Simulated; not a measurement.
# Zn15MgSe16, PBE: a self-consistent calculation at fixed positions

Program: an electronic-structure code (development build), plane waves with its own PAW datasets. The cell is a crystal's, with a point defect. It was generated, and needn't be a real material.

## Input

Lengths are in Å, energies in eV and positions fractional. Keys for the starting density, mixing and convergence are left out.

```yaml
crystal:
  lattice:
    - [-5.770175, 0.032822, 5.74939]
    - [5.716799, 0.030282, 5.696014]
    - [-0.00254, 11.50611, 0.063105]
  atoms:
    - { symbol: Zn, position: [0.999589, 0.991963, 0.015047] }
    - { symbol: Zn, position: [0.003134, 0.504172, 0.995857] }
    - { symbol: Zn, position: [0.247422, 0.256826, 0.260405] }
    - { symbol: Zn, position: [0.991858, 0.501624, 0.519664] }
    - { symbol: Zn, position: [0.235734, 0.738655, 0.254305] }
    - { symbol: Zn, position: [0.006929, 0.00203, 0.492049] }
    - { symbol: Zn, position: [0.476514, 0.490184, 0.496745] }
    - { symbol: Zn, position: [0.248291, 0.767704, 0.748319] }
    - { symbol: Zn, position: [0.514222, 0.989255, 0.514396] }
    - { symbol: Zn, position: [0.247583, 0.228415, 0.738239] }
    - { symbol: Zn, position: [0.751343, 0.759848, 0.763443] }
    - { symbol: Mg, position: [0.520515, 0.018115, 0.985395] }
    - { symbol: Zn, position: [0.754522, 0.258494, 0.762553] }
    - { symbol: Zn, position: [0.484385, 0.511092, 0.995167] }
    - { symbol: Zn, position: [0.748222, 0.258108, 0.239897] }
    - { symbol: Zn, position: [0.742232, 0.74909, 0.236949] }
    - { symbol: Se, position: [0.005834, 0.243549, 0.123472] }
    - { symbol: Se, position: [0.998346, 0.755284, 0.122963] }
    - { symbol: Se, position: [0.235395, 0.487496, 0.387472] }
    - { symbol: Se, position: [0.003759, 0.745138, 0.624216] }
    - { symbol: Se, position: [0.276138, 0.00719, 0.381817] }
    - { symbol: Se, position: [0.003492, 0.264505, 0.635193] }
    - { symbol: Se, position: [0.51891, 0.752122, 0.606082] }
    - { symbol: Se, position: [0.258196, 0.000825, 0.877693] }
    - { symbol: Se, position: [0.522608, 0.262735, 0.622985] }
    - { symbol: Se, position: [0.264951, 0.490915, 0.877342] }
    - { symbol: Se, position: [0.725274, 0.009666, 0.885239] }
    - { symbol: Se, position: [0.5147, 0.245392, 0.127064] }
    - { symbol: Se, position: [0.717911, 0.496546, 0.870496] }
    - { symbol: Se, position: [0.492459, 0.756939, 0.120168] }
    - { symbol: Se, position: [0.736628, 0.513238, 0.374822] }
    - { symbol: Se, position: [0.738727, 0.008973, 0.372763] }
kpoints:
  mp_grid: { grid: [3, 3, 2], shift: [0.5, 0.5, 0.0] }
magnetization:
  spin_polarized: false
scf:
  occupations: { method: gaussian, width: 0.0314 }
  lower_state_search: "off"
hamiltonian:
  pseudopotentials: { kind: paw }
  xc: pbe
basis:
  ecutwfc: 420
```

## Result

- Free energy: -139234.1443 eV per cell, -4351.0670 eV per atom (its zero depends on the PAW datasets)
- Energy extrapolated to zero smearing: -139234.1443 eV per cell
- Valence electrons: 446
- k-points at the start of the run: 10
- Spin: not polarised

Electrons near each atom are the smooth valence density's integral over a sphere (radii in Å: Zn 1.40, Mg 1.40, Se 1.40). The spheres may overlap, only waves up to 11 Å⁻¹ are summed, and the values aren't ionic charges.

| Atom | Electrons |
|---|---|
| Zn 1 | 11.32 |
| Zn 2 | 11.10 |
| Zn 3 | 11.25 |
| Zn 4 | 11.40 |
| Zn 5 | 11.13 |
| Zn 6 | 11.08 |
| Zn 7 | 11.40 |
| Zn 8 | 11.13 |
| Zn 9 | 11.54 |
| Zn 10 | 11.27 |
| Zn 11 | 11.16 |
| Mg 12 | 9.71 |
| Zn 13 | 11.38 |
| Zn 14 | 11.44 |
| Zn 15 | 11.32 |
| Zn 16 | 11.25 |
| Se 17 | 15.12 |
| Se 18 | 15.19 |
| Se 19 | 15.18 |
| Se 20 | 15.12 |
| Se 21 | 15.09 |
| Se 22 | 15.17 |
| Se 23 | 15.20 |
| Se 24 | 15.15 |
| Se 25 | 15.13 |
| Se 26 | 15.12 |
| Se 27 | 15.33 |
| Se 28 | 15.16 |
| Se 29 | 15.16 |
| Se 30 | 15.12 |
| Se 31 | 15.06 |
| Se 32 | 15.09 |

Long-wave Fourier components of the smooth valence density, as its integral over the cell times exp(-iG·r), in electrons:

| h k l | d, Å | Re | Im |
|---|---|---|---|
| 0 0 1 | 11.506 | -1.10 | 2.02 |
| 1 0 0 | 8.145 | -7.37 | 2.72 |
| 0 1 0 | 8.070 | -1.62 | -2.92 |
| 1 0 1 | 6.673 | 0.72 | 2.23 |
| 0 1 1 | 6.630 | 4.35 | -1.94 |
| 1 0 -1 | 6.623 | 0.76 | 6.60 |
| 0 1 -1 | 6.584 | 0.86 | 2.02 |
| 0 0 2 | 5.753 | 6.05 | -1.45 |
| 1 -1 0 | 5.743 | -1.00 | 0.79 |
| 1 1 0 | 5.722 | -1.33 | 3.23 |
| 1 1 1 | 5.146 | 13.2 | 1.90 |
| 1 -1 1 | 5.139 | 5.06 | -2.60 |
| 1 -1 -1 | 5.138 | -1.42 | 3.42 |
| 1 1 -1 | 5.101 | 5.15 | 3.58 |

This state isn't known to be the ground state.
